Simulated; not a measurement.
# Hf2Zn4, revPBE: a self-consistent calculation at fixed positions

Program: an electronic-structure code (development build), plane waves with its own PAW datasets. The cell is strained, with displaced atoms. It was generated, and needn't be a real material.

## Input

Lengths are in Å, energies in eV and positions fractional. Keys for the starting density, mixing and convergence are left out.

```yaml
crystal:
  lattice:
    - [0.00502, 3.584724, 3.669638]
    - [3.591781, 0.007277, 3.667381]
    - [3.588899, 3.579586, 0.010159]
  atoms:
    - { symbol: Hf, position: [0.975197, 0.004342, 0.021997] }
    - { symbol: Hf, position: [0.219714, 0.26637, 0.221482] }
    - { symbol: Zn, position: [0.611673, 0.61999, 0.645261] }
    - { symbol: Zn, position: [0.146897, 0.627373, 0.573108] }
    - { symbol: Zn, position: [0.66771, 0.564357, 0.073229] }
    - { symbol: Zn, position: [0.618413, 0.133472, 0.618454] }
kpoints:
  mp_grid: { grid: [4, 4, 4], shift: [0.5, 0.5, 0.5] }
magnetization:
  spin_polarized: false
scf:
  occupations: { method: cold, width: 0.0318 }
  lower_state_search: "off"
hamiltonian:
  pseudopotentials: { kind: paw }
  xc: revpbe
basis:
  ecutwfc: 420
```

## Result

- Free energy: -44751.8948 eV per cell, -7458.6491 eV per atom (its zero depends on the PAW datasets)
- Energy extrapolated to zero smearing: -44751.8950 eV per cell
- Valence electrons: 100
- k-points at the start of the run: 32
- Spin: not polarised

Electrons near each atom are the smooth valence density's integral over a sphere (radii in Å: Hf 1.40, Zn 1.40). The spheres may overlap, only waves up to 11 Å⁻¹ are summed, and the values aren't ionic charges.

| Atom | Electrons |
|---|---|
| Hf 1 | 24.06 |
| Hf 2 | 24.01 |
| Zn 3 | 11.73 |
| Zn 4 | 11.68 |
| Zn 5 | 11.86 |
| Zn 6 | 11.66 |

Long-wave Fourier components of the smooth valence density, as its integral over the cell times exp(-iG·r), in electrons:

| h k l | d, Å | Re | Im |
|---|---|---|---|
| 1 1 1 | 4.176 | 6.56 | 2.20 |
| 1 0 0 | 4.169 | 10.7 | -3.40 |
| 0 1 0 | 4.165 | 2.09 | -10.8 |
| 0 0 1 | 4.161 | 11.0 | -8.83 |
| 1 1 0 | 3.663 | 3.60 | 0.81 |
| 0 1 1 | 3.588 | -4.17 | -6.43 |
| 1 0 1 | 3.579 | -0.60 | -6.80 |
| 1 2 1 | 2.566 | 28.1 | 8.80 |
| 2 1 1 | 2.564 | 29.0 | 10.0 |
| 1 0 -1 | 2.561 | 32.1 | 14.0 |
| 0 1 -1 | 2.555 | 29.5 | -3.67 |
| 1 1 2 | 2.534 | 30.1 | 4.31 |
| 1 -1 0 | 2.533 | 28.1 | 3.22 |
| 2 2 1 | 2.204 | 26.6 | -23.3 |

This state isn't known to be the ground state.
